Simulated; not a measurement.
# Na3F3O3Mo, PBE: a self-consistent calculation at fixed positions

Program: an electronic-structure code (development build), plane waves with its own PAW datasets. The cell is disordered. It was generated, and needn't be a real material.

## Input

Lengths are in Å, energies in eV and positions fractional. Keys for the starting density, mixing and convergence are left out.

```yaml
crystal:
  lattice:
    - [4.48268, -0.706154, -0.009912]
    - [-0.607171, 5.242783, 0.108116]
    - [0.906787, -0.401387, 5.813433]
  atoms:
    - { symbol: Na, position: [0.252381, 0.294777, 0.0004] }
    - { symbol: F, position: [0.544649, 0.383618, 0.467412] }
    - { symbol: F, position: [0.500709, 0.074497, 0.40676] }
    - { symbol: F, position: [0.396914, 0.86753, 0.20874] }
    - { symbol: O, position: [0.485158, 0.586084, 0.244139] }
    - { symbol: O, position: [0.214131, 0.833013, 0.983182] }
    - { symbol: O, position: [0.933109, 0.449177, 0.309182] }
    - { symbol: Mo, position: [0.903993, 0.879214, 0.31283] }
    - { symbol: Na, position: [0.265743, 0.68795, 0.608545] }
    - { symbol: Na, position: [0.777512, 0.174974, 0.710326] }
kpoints:
  mp_grid: { grid: [4, 4, 3], shift: [0.0, 0.0, 0.0] }
magnetization:
  spin_polarized: false
scf:
  occupations: { method: tetrahedron }
  lower_state_search: "off"
hamiltonian:
  pseudopotentials: { kind: paw }
  xc: pbe
basis:
  ecutwfc: 420
```

## Result

- Free energy: -13522.7755 eV per cell, -1352.2776 eV per atom (its zero depends on the PAW datasets)
- Valence electrons: 80
- k-points at the start of the run: 26
- Spin: not polarised

Electrons near each atom are the smooth valence density's integral over a sphere (radii in Å: Na 1.40, F 0.96, O 0.95, Mo 1.40). The spheres may overlap, only waves up to 11 Å⁻¹ are summed, and the values aren't ionic charges.

| Atom | Electrons |
|---|---|
| Na 1 | 8.42 |
| F 2 | 6.70 |
| F 3 | 6.80 |
| F 4 | 6.78 |
| O 5 | 5.48 |
| O 6 | 5.50 |
| O 7 | 5.43 |
| Mo 8 | 12.34 |
| Na 9 | 8.49 |
| Na 10 | 8.34 |

Long-wave Fourier components of the smooth valence density, as its integral over the cell times exp(-iG·r), in electrons:

| h k l | d, Å | Re | Im |
|---|---|---|---|
| 0 0 1 | 5.819 | -11.2 | -19.3 |
| 0 1 0 | 5.084 | 4.39 | 3.81 |
| 1 0 0 | 4.323 | -7.21 | -7.29 |
| 0 1 -1 | 3.874 | -8.65 | 0.79 |
| 1 -1 0 | 3.824 | -8.40 | 0.50 |
| 0 1 1 | 3.785 | 12.0 | -2.23 |
| 1 0 1 | 3.747 | 7.22 | -10.1 |
| 1 -1 1 | 3.440 | 1.94 | -6.41 |
| 1 0 -1 | 3.247 | 4.55 | -16.1 |
| 1 -1 -1 | 2.998 | 13.4 | 11.2 |
| 1 1 0 | 2.936 | 12.2 | 6.68 |
| 0 0 2 | 2.910 | -3.46 | 3.29 |
| 1 1 1 | 2.719 | -12.7 | 1.86 |
| 1 0 2 | 2.599 | -13.6 | -14.1 |

This state isn't known to be the ground state.
